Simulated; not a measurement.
# Pb2O6Rb4, r2SCAN: a self-consistent calculation at fixed positions

Program: an electronic-structure code (development build), plane waves with its own PAW datasets. The cell is disordered. It was generated, and needn't be a real material.

## Input

Lengths are in Å, energies in eV and positions fractional. Keys for the starting density, mixing and convergence are left out.

```yaml
crystal:
  lattice:
    - [5.692841, -0.445435, -0.336329]
    - [-1.198441, 6.917905, -1.115702]
    - [1.006375, -0.157736, 6.240904]
  atoms:
    - { symbol: Pb, position: [0.644221, 0.344299, 0.695505] }
    - { symbol: Pb, position: [0.300766, 0.663258, 0.069299] }
    - { symbol: O, position: [0.23673, 0.552903, 0.39698] }
    - { symbol: O, position: [0.463917, 0.404656, 0.021491] }
    - { symbol: O, position: [0.369095, 0.474299, 0.590509] }
    - { symbol: O, position: [0.0338, 0.332618, 0.43904] }
    - { symbol: O, position: [0.910077, 0.988078, 0.098357] }
    - { symbol: O, position: [0.905223, 0.957776, 0.369397] }
    - { symbol: Rb, position: [0.089501, 0.201818, 0.794584] }
    - { symbol: Rb, position: [0.79663, 0.565755, 0.307231] }
    - { symbol: Rb, position: [0.50853, 0.889805, 0.693958] }
    - { symbol: Rb, position: [0.354637, 0.114749, 0.245599] }
kpoints:
  mp_grid: { grid: [3, 3, 3], shift: [0.5, 0.0, 0.5] }
magnetization:
  spin_polarized: false
scf:
  occupations: { method: fermi_dirac, width: 0.1441 }
  lower_state_search: "off"
hamiltonian:
  pseudopotentials: { kind: paw }
  xc: r2scan
basis:
  ecutwfc: 500
```

## Result

- Free energy: -40352.3716 eV per cell, -3362.6976 eV per atom (its zero depends on the PAW datasets)
- Energy extrapolated to zero smearing: -40352.2043 eV per cell
- Valence electrons: 100
- k-points at the start of the run: 14
- Spin: not polarised

Electrons near each atom are the smooth valence density's integral over a sphere (radii in Å: Pb 1.40, O 0.95, Rb 1.40). The spheres may overlap, only waves up to 11 Å⁻¹ are summed, and the values aren't ionic charges.

| Atom | Electrons |
|---|---|
| Pb 1 | 12.11 |
| Pb 2 | 12.02 |
| O 3 | 5.46 |
| O 4 | 5.66 |
| O 5 | 5.53 |
| O 6 | 5.40 |
| O 7 | 5.39 |
| O 8 | 5.42 |
| Rb 9 | 7.58 |
| Rb 10 | 7.58 |
| Rb 11 | 7.51 |
| Rb 12 | 7.55 |

Long-wave Fourier components of the smooth valence density, as its integral over the cell times exp(-iG·r), in electrons:

| h k l | d, Å | Re | Im |
|---|---|---|---|
| 0 1 0 | 6.788 | -13.7 | -9.46 |
| 0 0 1 | 6.178 | -4.23 | -5.13 |
| 1 0 0 | 5.552 | -7.61 | -9.81 |
| 0 1 -1 | 5.068 | -7.69 | 8.70 |
| 1 -1 0 | 4.849 | 6.90 | 9.50 |
| 1 0 1 | 4.251 | -10.4 | -19.1 |
| 1 -1 1 | 4.210 | 1.35 | -4.63 |
| 0 1 1 | 4.193 | 17.4 | 4.97 |
| 1 0 -1 | 4.018 | 0.81 | 5.63 |
| 1 1 0 | 3.899 | 15.4 | 5.09 |
| 1 -1 -1 | 3.513 | 3.17 | 2.27 |
| 1 1 -1 | 3.404 | 3.58 | -2.16 |
| 0 2 0 | 3.394 | 9.90 | 4.33 |
| 0 2 -1 | 3.243 | 11.2 | 3.02 |

This state isn't known to be the ground state.
